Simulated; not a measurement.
# LaFe2O4, PBE with spin-orbit coupling: a self-consistent calculation at fixed positions

Program: an electronic-structure code (development build), plane waves with its own PAW datasets. The cell is a known structure type with other elements put in, then strained and with its atoms displaced. It was generated, and needn't be a real material.

## Input

Lengths are in Å, energies in eV and positions fractional. Keys for the starting density, mixing and convergence are left out.

```yaml
crystal:
  lattice:
    - [3.508462, -0.002658, -0.032341]
    - [-1.756533, 3.104458, 0.059948]
    - [-1.833172, 1.15789, 8.860781]
  atoms:
    - { symbol: La, position: [0.007589, 0.997946, 0.996546] }
    - { symbol: Fe, position: [0.225685, 0.790113, 0.642754], spin: 4, spin_axis: [-0.20096, 0.12693, 0.97134] }
    - { symbol: Fe, position: [0.787692, 0.21429, 0.349171], spin: -4, spin_axis: [-0.20096, 0.12693, 0.97134] }
    - { symbol: O, position: [0.260251, 0.694447, 0.871888] }
    - { symbol: O, position: [0.710495, 0.309321, 0.114245] }
    - { symbol: O, position: [0.123455, 0.863427, 0.388518] }
    - { symbol: O, position: [0.878546, 0.106186, 0.612925] }
kpoints:
  mp_grid: { grid: [6, 6, 2], shift: [0.0, 0.0, 0.0] }
magnetization:
  noncollinear: true
  spin_orbit: true
scf:
  occupations: { method: fermi_dirac }
hamiltonian:
  pseudopotentials: { kind: paw_fr }
  xc: pbe
basis:
  ecutwfc: 420
```

## Result

- Free energy: -17489.0907 eV per cell, -2498.4415 eV per atom (its zero depends on the PAW datasets)
- Energy extrapolated to zero smearing: -17489.0130 eV per cell
- Valence electrons: 67
- k-points at the start of the run: 72
- Spin: spinor wavefunctions
- Total spin moment of the cell: about (0.0, 0.0, 0.1) μB

Electrons near each atom are the smooth valence density's integral over a sphere (radii in Å: La 1.40, Fe 1.40, O 0.95). The spheres may overlap, only waves up to 11 Å⁻¹ are summed, and the values aren't ionic charges. The spin moments are the program's own, under a smooth weight round each atom that overlaps its neighbours', so an atom can show some of a neighbour's spin and they needn't add up to the total.

| Atom | Electrons | Spin moment (x, y, z), μB |
|---|---|---|
| La 1 | 8.56 | 0.00, 0.00, 0.00 |
| Fe 2 | 15.40 | -0.15, 0.03, 3.64 |
| Fe 3 | 15.29 | 0.15, -0.03, -3.60 |
| O 4 | 5.74 | -0.01, 0.00, 0.23 |
| O 5 | 5.75 | 0.01, 0.00, -0.19 |
| O 6 | 5.62 | 0.02, 0.00, -0.47 |
| O 7 | 5.63 | -0.02, 0.00, 0.55 |

Long-wave Fourier components of the smooth valence density, as its integral over the cell times exp(-iG·r), in electrons:

| h k l | d, Å | Re | Im |
|---|---|---|---|
| 0 0 1 | 8.826 | -9.17 | 0.16 |
| 0 0 2 | 4.413 | 1.73 | -0.03 |
| 0 1 0 | 3.071 | 13.0 | 0.64 |
| 1 -1 -1 | 3.045 | 12.0 | -1.33 |
| 0 1 1 | 3.039 | -25.8 | -0.44 |
| 1 0 0 | 3.031 | 13.7 | -0.53 |
| 1 0 -1 | 2.975 | -24.1 | 0.72 |
| 1 -1 0 | 2.958 | -23.7 | -0.51 |
| 0 0 3 | 2.942 | 23.4 | 1.00 |
| 1 -1 -2 | 2.806 | 13.2 | -0.62 |
| 0 1 -1 | 2.779 | 12.1 | -1.59 |
| 1 0 1 | 2.770 | 14.2 | 0.41 |
| 0 1 2 | 2.710 | 9.11 | -0.14 |
| 1 0 -2 | 2.647 | 8.84 | -2.08 |

This state isn't known to be the ground state.
